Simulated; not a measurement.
# Dy3Pd3Tl3, r2SCAN: a self-consistent calculation at fixed positions

Program: an electronic-structure code (development build), plane waves with its own PAW datasets. The cell is a known structure type with other elements put in, then strained and with its atoms displaced. It was generated, and needn't be a real material.

## Input

Lengths are in Å, energies in eV and positions fractional. Keys for the starting density, mixing and convergence are left out.

```yaml
crystal:
  lattice:
    - [7.900828, 0.011268, 0.074136]
    - [-3.940655, 6.76356, 0.211527]
    - [0.03792, 0.146826, 4.073049]
  atoms:
    - { symbol: Dy, position: [0.579201, 0.995444, 0.479706] }
    - { symbol: Dy, position: [0.411691, 0.419106, 0.483456] }
    - { symbol: Dy, position: [0.001945, 0.600397, 0.515795] }
    - { symbol: Pd, position: [0.996655, 0.989959, 0.510283] }
    - { symbol: Tl, position: [0.254601, 0.999709, 0.002236] }
    - { symbol: Tl, position: [0.7721, 0.768952, 0.992404] }
    - { symbol: Tl, position: [0.998305, 0.241909, 0.000555] }
    - { symbol: Pd, position: [0.349511, 0.678088, 0.008661] }
    - { symbol: Pd, position: [0.667992, 0.328664, 0.99363] }
kpoints:
  mp_grid: { grid: [3, 3, 5], shift: [0.5, 0.0, 0.0] }
magnetization:
  spin_polarized: false
scf:
  occupations: { method: fermi_dirac }
hamiltonian:
  pseudopotentials: { kind: paw }
  xc: r2scan
basis:
  ecutwfc: 500
```

## Result

- Free energy: -87179.1313 eV per cell, -9686.5701 eV per atom (its zero depends on the PAW datasets)
- Energy extrapolated to zero smearing: -87178.6142 eV per cell
- Valence electrons: 153
- k-points at the start of the run: 23
- Spin: not polarised

Electrons near each atom are the smooth valence density's integral over a sphere (radii in Å: Dy 1.40, Pd 1.40, Tl 1.40). The spheres may overlap, only waves up to 11 Å⁻¹ are summed, and the values aren't ionic charges.

| Atom | Electrons |
|---|---|
| Dy 1 | 17.77 |
| Dy 2 | 17.73 |
| Dy 3 | 17.75 |
| Pd 4 | 17.44 |
| Tl 5 | 11.41 |
| Tl 6 | 11.45 |
| Tl 7 | 11.37 |
| Pd 8 | 17.29 |
| Pd 9 | 17.27 |

Long-wave Fourier components of the smooth valence density, as its integral over the cell times exp(-iG·r), in electrons:

| h k l | d, Å | Re | Im |
|---|---|---|---|
| 1 0 0 | 6.825 | -1.75 | 0.24 |
| 1 -1 0 | 6.814 | -0.84 | -0.92 |
| 0 1 0 | 6.756 | 2.52 | 3.66 |
| 0 0 1 | 4.064 | -3.58 | -1.01 |
| 2 -1 0 | 3.950 | 17.8 | -14.2 |
| 1 1 0 | 3.916 | 15.3 | 12.2 |
| 1 -2 0 | 3.909 | 12.2 | 9.78 |
| 0 1 1 | 3.600 | -6.93 | -3.30 |
| 1 0 1 | 3.576 | -9.70 | 6.69 |
| 1 -1 -1 | 3.523 | -11.5 | 1.04 |
| 1 -1 1 | 3.459 | -5.87 | 1.51 |
| 1 0 -1 | 3.414 | -6.70 | -3.78 |
| 2 0 0 | 3.413 | 21.9 | 4.95 |
| 2 -2 0 | 3.407 | 17.2 | 2.90 |

This state isn't known to be the ground state.
